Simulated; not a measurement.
# CuPd3Ge4, r2SCAN: a self-consistent calculation at fixed positions

Program: an electronic-structure code (development build), plane waves with its own PAW datasets. The cell is a crystal's, with a point defect. It was generated, and needn't be a real material.

## Input

Lengths are in Å, energies in eV and positions fractional. Keys for the starting density, mixing and convergence are left out.

```yaml
crystal:
  lattice:
    - [6.198435, 0.002406, -0.130061]
    - [0.002197, 5.575018, 0.007643]
    - [-0.0717, 0.004615, 3.376232]
  atoms:
    - { symbol: Cu, position: [0.199804, 0.944842, 0.242839], spin: 1.0 }
    - { symbol: Pd, position: [0.815027, 0.954959, 0.653636], spin: 1.0 }
    - { symbol: Pd, position: [0.704706, 0.565952, 0.744161], spin: 1.0 }
    - { symbol: Pd, position: [0.303979, 0.514123, 0.222287], spin: 1.0 }
    - { symbol: Ge, position: [0.538361, 0.18939, 0.325829] }
    - { symbol: Ge, position: [0.405094, 0.8462, 0.780855] }
    - { symbol: Ge, position: [0.074205, 0.34523, 0.76556] }
    - { symbol: Ge, position: [0.933834, 0.728371, 0.243086] }
kpoints:
  mp_grid: { grid: [3, 3, 5], shift: [0.0, 0.5, 0.5] }
magnetization:
  spin_polarized: true
scf:
  occupations: { method: gaussian, width: 0.0724 }
hamiltonian:
  pseudopotentials: { kind: paw }
  xc: r2scan
basis:
  ecutwfc: 500
```

## Result

- Free energy: -44796.9623 eV per cell, -5599.6203 eV per atom (its zero depends on the PAW datasets)
- Energy extrapolated to zero smearing: -44796.9614 eV per cell
- Valence electrons: 129
- k-points at the start of the run: 23
- Spin: collinear, with every site's spin moment under 0.01 μB

Electrons near each atom are the smooth valence density's integral over a sphere (radii in Å: Cu 1.40, Pd 1.40, Ge 1.40). The spheres may overlap, only waves up to 11 Å⁻¹ are summed, and the values aren't ionic charges.

| Atom | Electrons |
|---|---|
| Cu 1 | 19.50 |
| Pd 2 | 18.10 |
| Pd 3 | 17.81 |
| Pd 4 | 17.81 |
| Ge 5 | 13.21 |
| Ge 6 | 13.60 |
| Ge 7 | 13.11 |
| Ge 8 | 14.34 |

Long-wave Fourier components of the smooth valence density, as its integral over the cell times exp(-iG·r), in electrons:

| h k l | d, Å | Re | Im |
|---|---|---|---|
| 1 0 0 | 6.194 | 2.13 | -6.39 |
| 0 1 0 | 5.575 | 4.41 | 18.8 |
| 1 1 0 | 4.146 | -1.54 | 4.02 |
| 1 -1 0 | 4.142 | 5.78 | -7.29 |
| 0 0 1 | 3.374 | -6.10 | -3.81 |
| 2 0 0 | 3.097 | -14.7 | 5.10 |
| 1 0 -1 | 3.017 | 30.1 | -11.6 |
| 1 0 1 | 2.912 | -27.4 | -11.2 |
| 0 1 1 | 2.890 | -7.99 | -2.06 |
| 0 1 -1 | 2.883 | -8.73 | 9.23 |
| 0 2 0 | 2.788 | 16.0 | 13.4 |
| 2 1 0 | 2.708 | -21.1 | -8.49 |
| 2 -1 0 | 2.706 | 21.2 | 18.2 |
| 1 -1 -1 | 2.656 | 26.6 | -1.65 |

This state isn't known to be the ground state.
